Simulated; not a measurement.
# P2Au2Na4, LC-ωPBE: a self-consistent calculation at fixed positions

Program: an electronic-structure code (development build), plane waves with its own PAW datasets. The cell is a known structure type with other elements put in, at an estimated volume. It was generated, and needn't be a real material.

## Input

Lengths are in Å, energies in eV and positions fractional. Keys for the starting density, mixing and convergence are left out.

```yaml
crystal:
  lattice:
    - [4.389823, 3.577524, 0.0]
    - [4.389823, -3.577524, 0.0]
    - [0.0, 0.0, -5.526664]
  atoms:
    - { symbol: P, position: [0.2076, 0.7924, 0.75] }
    - { symbol: P, position: [0.7924, 0.2076, 0.25] }
    - { symbol: Au, position: [0.5, 0.5, 0.0] }
    - { symbol: Au, position: [0.5, 0.5, 0.5] }
    - { symbol: Na, position: [0.6614, 0.9836, 0.75] }
    - { symbol: Na, position: [0.3386, 0.0164, 0.25] }
    - { symbol: Na, position: [0.9836, 0.6614, 0.25] }
    - { symbol: Na, position: [0.0164, 0.3386, 0.75] }
kpoints:
  mp_grid: { grid: [2, 2, 2], shift: [0, 0, 0] }
magnetization:
  spin_polarized: false
scf:
  occupations: { method: fermi_dirac }
hamiltonian:
  pseudopotentials: { kind: paw }
  xc: lc_wpbe
basis:
  ecutwfc: 420
```

## Result

The hybrid ran on the mesh above. Its free energy and density were then corrected to a 3×3×3 mesh, by adding the change that a PBE run showed between the two meshes.

- Free energy: -33746.1841 eV per cell, -4218.2730 eV per atom (its zero depends on the PAW datasets)
- Valence electrons: 84
- k-points at the start of the run: 6
- Spin: not polarised

Electrons near each atom are the smooth valence density's integral over a sphere (radii in Å: P 1.39, Au 1.40, Na 1.40). The spheres may overlap, only waves up to 11 Å⁻¹ are summed, and the values aren't ionic charges.

| Atom | Electrons |
|---|---|
| P 1 | 4.48 |
| P 2 | 4.48 |
| Au 3 | 17.94 |
| Au 4 | 17.94 |
| Na 5 | 8.25 |
| Na 6 | 8.25 |
| Na 7 | 8.25 |
| Na 8 | 8.25 |

Long-wave Fourier components of the smooth valence density, as its integral over the cell times exp(-iG·r), in electrons:

| h k l | d, Å | Re | Im |
|---|---|---|---|
| 0 1 0 | 5.546 | -23.2 | 0.00 |
| 1 0 0 | 5.546 | -23.2 | 0.00 |
| 1 1 0 | 4.390 | 18.1 | 0.00 |
| 0 1 1 | 3.915 | 5.31 | 0.00 |
| 0 1 -1 | 3.915 | -5.31 | 0.00 |
| 1 0 1 | 3.915 | -5.31 | 0.00 |
| 1 0 -1 | 3.915 | 5.31 | 0.00 |
| 1 -1 0 | 3.578 | 9.91 | 0.00 |
| 1 -1 1 | 3.003 | -21.9 | 0.00 |
| 1 -1 -1 | 3.003 | 21.9 | 0.00 |
| 0 2 0 | 2.773 | 26.3 | 0.00 |
| 2 0 0 | 2.773 | 26.3 | 0.00 |
| 0 0 2 | 2.763 | -6.84 | 0.00 |
| 1 2 0 | 2.709 | -33.8 | 0.00 |

This state isn't known to be the ground state.
